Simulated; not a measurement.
# Na2Ge2Al2In3Yb, a composed functional: a self-consistent calculation at fixed positions

Program: an electronic-structure code (development build), plane waves with its own PAW datasets. The cell is a stack of two films. It was generated, and needn't be a real material.

## Input

Lengths are in Å, energies in eV and positions fractional. Keys for the starting density, mixing and convergence are left out.

```yaml
crystal:
  lattice:
    - [4.487423, 0.07661, 0.005169]
    - [-0.07661, -4.367992, 0.070695]
    - [0.014497, -0.198278, 12.072919]
  atoms:
    - { symbol: Na, position: [0.872538, 0.902056, 0.022447] }
    - { symbol: Na, position: [0.339406, 0.510612, 0.470977] }
    - { symbol: Ge, position: [0.790762, 0.952275, 0.407313] }
    - { symbol: Ge, position: [0.326695, 0.43847, 0.148135] }
    - { symbol: Al, position: [0.75919, 0.429082, 0.282302] }
    - { symbol: Al, position: [0.387919, 0.97315, 0.270489] }
    - { symbol: In, position: [0.641476, 0.661383, 0.842047] }
    - { symbol: In, position: [0.154759, 0.178047, 0.868802] }
    - { symbol: In, position: [0.590727, 0.149706, 0.67218] }
    - { symbol: Yb, position: [0.108953, 0.690219, 0.68179] }
kpoints:
  mp_grid: { grid: [4, 4, 2], shift: [0.0, 0.0, 0.5] }
magnetization:
  spin_polarized: false
scf:
  occupations: { method: fermi_dirac }
  lower_state_search: standard
hamiltonian:
  pseudopotentials: { kind: paw }
  xc: { exchange: r2scan, correlation: pbesol }
basis:
  ecutwfc: 500
```

## Result

- Free energy: -43360.7383 eV per cell, -4336.0738 eV per atom (its zero depends on the PAW datasets)
- Energy extrapolated to zero smearing: -43360.6638 eV per cell
- Valence electrons: 115
- k-points at the start of the run: 16
- Spin: not polarised

Electrons near each atom are the smooth valence density's integral over a sphere (radii in Å: Na 1.40, Ge 1.40, Al 1.40, In 1.40, Yb 1.40). The spheres may overlap, only waves up to 11 Å⁻¹ are summed, and the values aren't ionic charges.

| Atom | Electrons |
|---|---|
| Na 1 | 8.39 |
| Na 2 | 8.31 |
| Ge 3 | 13.00 |
| Ge 4 | 12.94 |
| Al 5 | 2.04 |
| Al 6 | 2.08 |
| In 7 | 11.60 |
| In 8 | 11.52 |
| In 9 | 11.59 |
| Yb 10 | 22.15 |

Long-wave Fourier components of the smooth valence density, as its integral over the cell times exp(-iG·r), in electrons:

| h k l | d, Å | Re | Im |
|---|---|---|---|
| 0 0 1 | 12.068 | -4.31 | 25.2 |
| 0 0 2 | 6.034 | -12.7 | -2.68 |
| 1 0 0 | 4.485 | 3.99 | -7.11 |
| 0 1 0 | 4.364 | -3.21 | 13.3 |
| 1 0 1 | 4.209 | 5.67 | 6.19 |
| 1 0 -1 | 4.200 | -2.46 | -11.7 |
| 0 1 1 | 4.148 | -13.0 | -6.39 |
| 0 1 -1 | 4.062 | 9.33 | -6.85 |
| 0 0 3 | 4.023 | 3.99 | -18.8 |
| 1 0 2 | 3.605 | -18.0 | 8.40 |
| 1 0 -2 | 3.594 | 20.1 | 8.68 |
| 0 1 2 | 3.592 | 10.8 | 12.6 |
| 0 1 -2 | 3.483 | 6.61 | -17.2 |
| 1 -1 0 | 3.184 | 15.7 | 12.4 |

This state isn't known to be the ground state.
